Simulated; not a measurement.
# Si6H2Al2Yb4, r2SCAN: a self-consistent calculation at fixed positions

Program: an electronic-structure code (development build), plane waves with its own PAW datasets. The cell is a stack of two films. It was generated, and needn't be a real material.

## Input

Lengths are in Å, energies in eV and positions fractional. Keys for the starting density, mixing and convergence are left out.

```yaml
crystal:
  lattice:
    - [6.116207, -0.037491, 0.0543]
    - [-0.024827, 4.102068, 0.048532]
    - [0.101384, 0.136832, 11.299209]
  atoms:
    - { symbol: Si, position: [0.123621, 0.267514, 0.16667] }
    - { symbol: Si, position: [0.976362, 0.76214, 0.08161] }
    - { symbol: H, position: [0.392413, 0.268817, 0.166592] }
    - { symbol: H, position: [0.713977, 0.771612, 0.082947] }
    - { symbol: Al, position: [0.669654, 0.054854, 0.329584] }
    - { symbol: Al, position: [0.16597, 0.058368, 0.67504] }
    - { symbol: Si, position: [0.551091, 0.056804, 0.592572] }
    - { symbol: Si, position: [0.055009, 0.065313, 0.416089] }
    - { symbol: Si, position: [0.801453, 0.064836, 0.762812] }
    - { symbol: Si, position: [0.306111, 0.066048, 0.940847] }
    - { symbol: Yb, position: [0.352594, 0.563722, 0.449844] }
    - { symbol: Yb, position: [0.853271, 0.556916, 0.556633] }
    - { symbol: Yb, position: [0.998314, 0.555942, 0.903826] }
    - { symbol: Yb, position: [0.496076, 0.560384, 0.802186] }
kpoints:
  mp_grid: { grid: [3, 5, 2], shift: [0.5, 0.5, 0.0] }
magnetization:
  spin_polarized: false
scf:
  occupations: { method: fermi_dirac }
  lower_state_search: standard
hamiltonian:
  pseudopotentials: { kind: paw }
  xc: r2scan
basis:
  ecutwfc: 500
```

## Result

- Free energy: -60168.1119 eV per cell, -4297.7223 eV per atom (its zero depends on the PAW datasets)
- Energy extrapolated to zero smearing: -60167.8804 eV per cell
- Valence electrons: 128
- k-points at the start of the run: 16
- Spin: not polarised

Electrons near each atom are the smooth valence density's integral over a sphere (radii in Å: Si 1.40, H 0.66, Al 1.40, Yb 1.40). The spheres may overlap, only waves up to 11 Å⁻¹ are summed, and the values aren't ionic charges.

| Atom | Electrons |
|---|---|
| Si 1 | 3.26 |
| Si 2 | 3.78 |
| H 3 | 0.62 |
| H 4 | 0.63 |
| Al 5 | 1.79 |
| Al 6 | 2.09 |
| Si 7 | 3.49 |
| Si 8 | 3.32 |
| Si 9 | 3.51 |
| Si 10 | 3.19 |
| Yb 11 | 22.13 |
| Yb 12 | 22.17 |
| Yb 13 | 22.44 |
| Yb 14 | 22.16 |

Long-wave Fourier components of the smooth valence density, as its integral over the cell times exp(-iG·r), in electrons:

| h k l | d, Å | Re | Im |
|---|---|---|---|
| 0 0 1 | 11.295 | -16.0 | 35.0 |
| 1 0 0 | 6.115 | 4.19 | -1.76 |
| 0 0 2 | 5.648 | 23.6 | 27.3 |
| 1 0 1 | 5.419 | 0.53 | -4.61 |
| 1 0 -1 | 5.337 | 24.3 | 0.42 |
| 1 0 2 | 4.187 | 40.0 | -10.6 |
| 1 0 -2 | 4.112 | 2.07 | 5.62 |
| 0 1 0 | 4.101 | -61.4 | 23.9 |
| 0 1 1 | 3.885 | 0.47 | -28.2 |
| 0 1 -1 | 3.825 | 20.6 | 20.8 |
| 0 0 3 | 3.765 | -39.2 | 6.04 |
| 1 -1 0 | 3.426 | 1.30 | 0.42 |
| 1 1 0 | 3.386 | -2.25 | 0.38 |
| 0 1 2 | 3.357 | -27.1 | -13.5 |

This state isn't known to be the ground state.
